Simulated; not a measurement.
# Ru3NaB, HSE06: a self-consistent calculation at fixed positions

Program: an electronic-structure code (development build), plane waves with its own PAW datasets. The cell is a known structure type with other elements put in, at an estimated volume. It was generated, and needn't be a real material.

## Input

Lengths are in Å, energies in eV and positions fractional. Keys for the starting density, mixing and convergence are left out.

```yaml
crystal:
  lattice:
    - [4.063832, 0.0, 0.0]
    - [0.0, 4.063832, 0.0]
    - [0.0, 0.0, 4.063832]
  atoms:
    - { symbol: Ru, position: [0.0, 0.5, 0.5] }
    - { symbol: Ru, position: [0.5, 0.0, 0.5] }
    - { symbol: Ru, position: [0.5, 0.5, 0.0] }
    - { symbol: Na, position: [0.0, 0.0, 0.0] }
    - { symbol: B, position: [0.5, 0.5, 0.5] }
kpoints:
  mp_grid: { grid: [3, 3, 3], shift: [0, 0, 0] }
magnetization:
  spin_polarized: false
scf:
  occupations: { method: fermi_dirac }
hamiltonian:
  pseudopotentials: { kind: paw }
  xc: hse06
basis:
  ecutwfc: 420
```

## Result

The hybrid ran on the mesh above. Its free energy and density were then corrected to a 5×5×5 mesh, by adding the change that a PBE run showed between the two meshes.

- Free energy: -19280.7343 eV per cell, -3856.1469 eV per atom (its zero depends on the PAW datasets)
- Valence electrons: 60
- k-points at the start of the run: 4
- Spin: not polarised

Electrons near each atom are the smooth valence density's integral over a sphere (radii in Å: Ru 1.40, Na 1.40, B 1.15). The spheres may overlap, only waves up to 11 Å⁻¹ are summed, and the values aren't ionic charges.

| Atom | Electrons |
|---|---|
| Ru 1 | 15.36 |
| Ru 2 | 15.36 |
| Ru 3 | 15.36 |
| Na 4 | 8.73 |
| B 5 | 3.90 |

Long-wave Fourier components of the smooth valence density, as its integral over the cell times exp(-iG·r), in electrons:

| h k l | d, Å | Re | Im |
|---|---|---|---|
| 0 0 1 | 4.064 | -6.45 | 0.00 |
| 0 1 0 | 4.064 | -6.45 | 0.00 |
| 1 0 0 | 4.064 | -6.45 | 0.00 |
| 0 1 1 | 2.874 | -1.35 | 0.00 |
| 0 1 -1 | 2.874 | -1.35 | 0.00 |
| 1 0 1 | 2.874 | -1.35 | 0.00 |
| 1 0 -1 | 2.874 | -1.35 | 0.00 |
| 1 1 0 | 2.874 | -1.35 | 0.00 |
| 1 -1 0 | 2.874 | -1.35 | 0.00 |
| 1 1 1 | 2.346 | 27.0 | 0.00 |
| 1 1 -1 | 2.346 | 27.0 | 0.00 |
| 1 -1 1 | 2.346 | 27.0 | 0.00 |
| 1 -1 -1 | 2.346 | 27.0 | 0.00 |
| 0 0 2 | 2.032 | 23.6 | 0.00 |

This state isn't known to be the ground state.
